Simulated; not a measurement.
# Ru2O6Sr2, PBE +U: a self-consistent calculation at fixed positions

Program: an electronic-structure code (development build), plane waves with its own PAW datasets. The cell is a known structure type with other elements put in, at an estimated volume. It was generated, and needn't be a real material.

## Input

Lengths are in Å, energies in eV and positions fractional. Keys for the starting density, mixing and convergence are left out.

```yaml
crystal:
  lattice:
    - [0.0, 4.0111074, 4.0111074]
    - [4.0111074, 0.0, 4.0111074]
    - [4.0111074, 4.0111074, 0.0]
  atoms:
    - { symbol: Ru, position: [0.0, 0.0, 0.0], spin: 4.0 }
    - { symbol: Ru, position: [0.5, 0.5, 0.5], spin: 4.0 }
    - { symbol: O, position: [0.75, 0.25, 0.25] }
    - { symbol: O, position: [0.25, 0.75, 0.75] }
    - { symbol: O, position: [0.25, 0.75, 0.25] }
    - { symbol: O, position: [0.75, 0.25, 0.75] }
    - { symbol: O, position: [0.25, 0.25, 0.75] }
    - { symbol: O, position: [0.75, 0.75, 0.25] }
    - { symbol: Sr, position: [0.25, 0.25, 0.25] }
    - { symbol: Sr, position: [0.75, 0.75, 0.75] }
kpoints:
  mp_grid: { grid: [4, 4, 4], shift: [0.0, 0.0, 0.0] }
magnetization:
  spin_polarized: true
scf:
  occupations: { method: fermi_dirac, width: 0.0447 }
hamiltonian:
  pseudopotentials: { kind: paw }
  xc: pbe
  hubbard:
    projectors: all-electron-ortho-atomic
    sites: [{ species: Ru, l: d, u_eff: 3.27 }]
basis:
  ecutwfc: 420
```

## Result

- Free energy: -22247.4741 eV per cell, -2224.7474 eV per atom (its zero depends on the PAW datasets)
- Energy extrapolated to zero smearing: -22247.4690 eV per cell
- Valence electrons: 88
- k-points at the start of the run: 36 (the crystal's symmetry wasn't imposed)
- Spin: collinear
- Total spin moment of the cell: about 4.1 μB

Electrons near each atom are the smooth valence density's integral over a sphere (radii in Å: Ru 1.40, O 0.95, Sr 1.40). The spheres may overlap, only waves up to 11 Å⁻¹ are summed, and the values aren't ionic charges. The spin moments are the program's own, from other spheres that don't overlap.

| Atom | Electrons | Spin moment, μB |
|---|---|---|
| Ru 1 | 15.57 | 1.08 |
| Ru 2 | 15.57 | 1.08 |
| O 3 | 5.68 | 0.19 |
| O 4 | 5.68 | 0.19 |
| O 5 | 5.68 | 0.19 |
| O 6 | 5.68 | 0.19 |
| O 7 | 5.68 | 0.19 |
| O 8 | 5.68 | 0.19 |
| Sr 9 | 8.00 | 0.01 |
| Sr 10 | 8.00 | 0.01 |

Long-wave Fourier components of the smooth valence density, as its integral over the cell times exp(-iG·r), in electrons:

| h k l | d, Å | Re | Im |
|---|---|---|---|
| 0 1 1 | 4.011 | 21.2 | 0.00 |
| 1 0 1 | 4.011 | 21.3 | 0.00 |
| 1 1 0 | 4.011 | 21.3 | 0.00 |
| 1 2 1 | 2.836 | 17.9 | 0.00 |
| 2 1 1 | 2.836 | 17.9 | 0.00 |
| 0 1 -1 | 2.836 | 17.9 | 0.00 |
| 1 0 -1 | 2.836 | 17.9 | 0.00 |
| 1 1 2 | 2.836 | 17.9 | 0.00 |
| 1 -1 0 | 2.836 | 17.9 | 0.00 |
| 1 0 2 | 2.419 | -0.03 | 0.00 |
| 1 1 -1 | 2.419 | 0.03 | 0.00 |
| 1 2 0 | 2.419 | 0.03 | 0.00 |
| 1 -1 1 | 2.419 | -0.03 | 0.00 |
| 2 0 1 | 2.419 | -0.03 | 0.00 |

This state isn't known to be the ground state.
